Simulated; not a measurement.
# S8Mg2Sc4, a composed functional: a self-consistent calculation at fixed positions

Program: an electronic-structure code (development build), plane waves with its own PAW datasets. The cell is strained, with displaced atoms. It was generated, and needn't be a real material.

## Input

Lengths are in Å, energies in eV and positions fractional. Keys for the starting density, mixing and convergence are left out.

```yaml
crystal:
  lattice:
    - [0.156736, 5.5764, 5.174021]
    - [5.302746, 0.085583, 5.245173]
    - [5.252469, 5.597276, 0.135859]
  atoms:
    - { symbol: S, position: [0.38944, 0.384025, 0.375654] }
    - { symbol: S, position: [0.401373, 0.872109, 0.866864] }
    - { symbol: S, position: [0.377872, 0.382927, 0.846238] }
    - { symbol: S, position: [0.87852, 0.384231, 0.868734] }
    - { symbol: S, position: [0.843435, 0.386459, 0.389183] }
    - { symbol: S, position: [0.886211, 0.859237, 0.856136] }
    - { symbol: S, position: [0.378907, 0.862452, 0.377838] }
    - { symbol: S, position: [0.871365, 0.869908, 0.397189] }
    - { symbol: Mg, position: [0.007916, 0.988316, 0.01162] }
    - { symbol: Mg, position: [0.237531, 0.245684, 0.26713] }
    - { symbol: Sc, position: [0.631066, 0.616989, 0.633939] }
    - { symbol: Sc, position: [0.128451, 0.638704, 0.614196] }
    - { symbol: Sc, position: [0.629771, 0.621007, 0.12712] }
    - { symbol: Sc, position: [0.625773, 0.1315, 0.626702] }
kpoints:
  mp_grid: { grid: [3, 3, 3], shift: [0.0, 0.5, 0.0] }
magnetization:
  spin_polarized: false
scf:
  occupations: { method: fermi_dirac }
  lower_state_search: "off"
hamiltonian:
  pseudopotentials: { kind: paw }
  xc: { exchange: r2scan, correlation: pbesol }
basis:
  ecutwfc: 500
```

## Result

- Free energy: -19731.4260 eV per cell, -1409.3876 eV per atom (its zero depends on the PAW datasets)
- Energy extrapolated to zero smearing: -19731.4260 eV per cell
- Valence electrons: 112
- k-points at the start of the run: 14
- Spin: not polarised

Electrons near each atom are the smooth valence density's integral over a sphere (radii in Å: S 1.32, Mg 1.40, Sc 1.40). The spheres may overlap, only waves up to 11 Å⁻¹ are summed, and the values aren't ionic charges.

| Atom | Electrons |
|---|---|
| S 1 | 5.51 |
| S 2 | 5.53 |
| S 3 | 5.52 |
| S 4 | 5.48 |
| S 5 | 5.58 |
| S 6 | 5.52 |
| S 7 | 5.53 |
| S 8 | 5.54 |
| Mg 9 | 9.10 |
| Mg 10 | 9.04 |
| Sc 11 | 9.49 |
| Sc 12 | 9.62 |
| Sc 13 | 9.53 |
| Sc 14 | 9.59 |

Long-wave Fourier components of the smooth valence density, as its integral over the cell times exp(-iG·r), in electrons:

| h k l | d, Å | Re | Im |
|---|---|---|---|
| 1 1 1 | 6.252 | -7.22 | -6.79 |
| 0 1 0 | 6.124 | -5.78 | 6.25 |
| 0 0 1 | 6.033 | -7.47 | 5.69 |
| 1 0 0 | 6.003 | -4.65 | 5.51 |
| 1 0 1 | 5.543 | -0.51 | -0.62 |
| 0 1 1 | 5.195 | 0.18 | 0.52 |
| 1 1 0 | 5.138 | 1.85 | -0.68 |
| 1 1 2 | 3.828 | 15.8 | -2.09 |
| 2 1 1 | 3.790 | 15.6 | 0.72 |
| 1 -1 0 | 3.754 | 15.3 | -3.11 |
| 0 1 -1 | 3.747 | 15.2 | 1.65 |
| 1 2 1 | 3.728 | 15.5 | -0.40 |
| 1 0 -1 | 3.583 | 15.2 | 1.19 |
| 2 1 2 | 3.341 | 15.2 | -18.0 |

This state isn't known to be the ground state.
